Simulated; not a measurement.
# Si4Cu4Tb3, PBE: a self-consistent calculation at fixed positions

Program: an electronic-structure code (development build), plane waves with its own PAW datasets. The cell matches entry 1532699 of the Crystallography Open Database, at 0.982 times its volume per atom.

## Input

Lengths are in Å, energies in eV and positions fractional. Keys for the starting density, mixing and convergence are left out.

```yaml
crystal:
  lattice:
    - [0.0, 0.0, 4.096507]
    - [0.0, -6.485225, 0.0]
    - [6.799346, 3.242612, -2.048253]
  atoms:
    - { symbol: Si, position: [0.215, 0.715, 0.43] }
    - { symbol: Si, position: [0.785, 0.285, 0.57] }
    - { symbol: Cu, position: [0.331, 0.147, 0.662] }
    - { symbol: Cu, position: [0.669, 0.853, 0.338] }
    - { symbol: Cu, position: [0.331, 0.515, 0.662] }
    - { symbol: Cu, position: [0.669, 0.485, 0.338] }
    - { symbol: Si, position: [0.5, 0.838, 0.0] }
    - { symbol: Si, position: [0.5, 0.162, 1.0] }
    - { symbol: Tb, position: [0.123, 0.123, 0.246] }
    - { symbol: Tb, position: [0.877, 0.877, 0.754] }
    - { symbol: Tb, position: [0.0, 0.5, 0.0] }
kpoints:
  mp_grid: { grid: [5, 3, 3], shift: [0.5, 0.0, 0.5] }
magnetization:
  spin_polarized: false
scf:
  occupations: { method: fermi_dirac }
  lower_state_search: "off"
hamiltonian:
  pseudopotentials: { kind: paw }
  xc: pbe
basis:
  ecutwfc: 420
```

## Result

- Free energy: -58865.4481 eV per cell, -5351.4044 eV per atom (its zero depends on the PAW datasets)
- Energy extrapolated to zero smearing: -58864.2379 eV per cell
- Valence electrons: 149
- k-points at the start of the run: 16
- Spin: not polarised

Electrons near each atom are the smooth valence density's integral over a sphere (radii in Å: Si 1.40, Cu 1.40, Tb 1.40). The spheres may overlap, only waves up to 11 Å⁻¹ are summed, and the values aren't ionic charges.

| Atom | Electrons |
|---|---|
| Si 1 | 3.53 |
| Si 2 | 3.53 |
| Cu 3 | 18.80 |
| Cu 4 | 18.80 |
| Cu 5 | 18.80 |
| Cu 6 | 18.80 |
| Si 7 | 3.85 |
| Si 8 | 3.85 |
| Tb 9 | 17.05 |
| Tb 10 | 17.05 |
| Tb 11 | 16.90 |

Long-wave Fourier components of the smooth valence density, as its integral over the cell times exp(-iG·r), in electrons:

| h k l | d, Å | Re | Im |
|---|---|---|---|
| 0 0 1 | 6.799 | -19.2 | 0.00 |
| 0 1 0 | 5.854 | -4.87 | 0.00 |
| 0 1 -1 | 5.854 | -4.87 | 0.00 |
| 1 0 0 | 3.922 | -0.73 | 0.00 |
| 1 0 -1 | 3.922 | -0.73 | 0.00 |
| 0 1 1 | 3.715 | -2.10 | 0.00 |
| 0 1 -2 | 3.715 | -2.10 | 0.00 |
| 1 -1 0 | 3.463 | 33.0 | 0.00 |
| 1 1 -1 | 3.463 | 33.0 | 0.00 |
| 0 0 2 | 3.400 | -35.3 | 0.00 |
| 0 2 -1 | 3.243 | -2.16 | 0.00 |
| 1 -1 1 | 3.086 | -22.9 | 0.00 |
| 1 -1 -1 | 3.086 | -22.9 | 0.00 |
| 1 1 0 | 3.086 | -22.9 | 0.00 |

This state isn't known to be the ground state.
